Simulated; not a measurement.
# Ba2Co2S4, PBE0: a self-consistent calculation at fixed positions

Program: an electronic-structure code (development build), plane waves with its own PAW datasets. The cell is strained, with displaced atoms. It was generated, and needn't be a real material.

## Input

Lengths are in Å, energies in eV and positions fractional. Keys for the starting density, mixing and convergence are left out.

```yaml
crystal:
  lattice:
    - [3.254819, 3.28588, 0.002145]
    - [3.261866, -3.292871, -0.005739]
    - [0.004989, -0.010856, -9.058864]
  atoms:
    - { symbol: Ba, position: [0.270845, 0.865352, 0.780352] }
    - { symbol: Ba, position: [0.75607, 0.254744, 0.191434] }
    - { symbol: Co, position: [0.304249, 0.81146, 0.429033] }
    - { symbol: Co, position: [0.74609, 0.220647, 0.584267] }
    - { symbol: S, position: [0.186795, 0.835215, 0.132033] }
    - { symbol: S, position: [0.804145, 0.289387, 0.840687] }
    - { symbol: S, position: [0.74991, 0.733211, 0.475947] }
    - { symbol: S, position: [0.34339, 0.218956, 0.487304] }
kpoints:
  mp_grid: { grid: [3, 3, 1], shift: [0, 0, 0] }
magnetization:
  spin_polarized: false
scf:
  occupations: { method: gaussian, width: 0.0147 }
hamiltonian:
  pseudopotentials: { kind: paw }
  xc: pbe0
basis:
  ecutwfc: 420
```

## Result

The hybrid ran on the mesh above. Its free energy and density were then corrected to a 4×4×2 mesh, by adding the change that a PBE run showed between the two meshes.

- Free energy: -25773.0704 eV per cell, -3221.6338 eV per atom (its zero depends on the PAW datasets)
- Valence electrons: 78
- k-points at the start of the run: 5
- Spin: not polarised

Electrons near each atom are the smooth valence density's integral over a sphere (radii in Å: Ba 1.40, Co 1.39, S 1.32). The spheres may overlap, only waves up to 11 Å⁻¹ are summed, and the values aren't ionic charges.

| Atom | Electrons |
|---|---|
| Ba 1 | 7.36 |
| Ba 2 | 7.35 |
| Co 3 | 16.97 |
| Co 4 | 16.72 |
| S 5 | 5.27 |
| S 6 | 5.33 |
| S 7 | 5.44 |
| S 8 | 5.79 |

Long-wave Fourier components of the smooth valence density, as its integral over the cell times exp(-iG·r), in electrons:

| h k l | d, Å | Re | Im |
|---|---|---|---|
| 0 0 1 | 9.059 | -28.2 | 0.94 |
| 0 1 0 | 4.635 | 13.8 | -2.73 |
| 1 0 0 | 4.625 | -5.11 | 1.71 |
| 0 0 2 | 4.529 | 12.5 | -1.65 |
| 0 1 1 | 4.130 | 3.95 | -0.48 |
| 0 1 -1 | 4.122 | -16.1 | -1.05 |
| 1 0 -1 | 4.121 | 17.0 | -1.51 |
| 1 0 1 | 4.118 | 0.14 | 0.78 |
| 1 -1 0 | 3.289 | -33.2 | -5.48 |
| 1 1 0 | 3.258 | 28.8 | -10.5 |
| 0 1 2 | 3.243 | -16.9 | 2.98 |
| 1 0 -2 | 3.237 | -23.7 | 2.64 |
| 0 1 -2 | 3.235 | 21.7 | 1.90 |
| 1 0 2 | 3.235 | 14.3 | -5.15 |

This state isn't known to be the ground state.
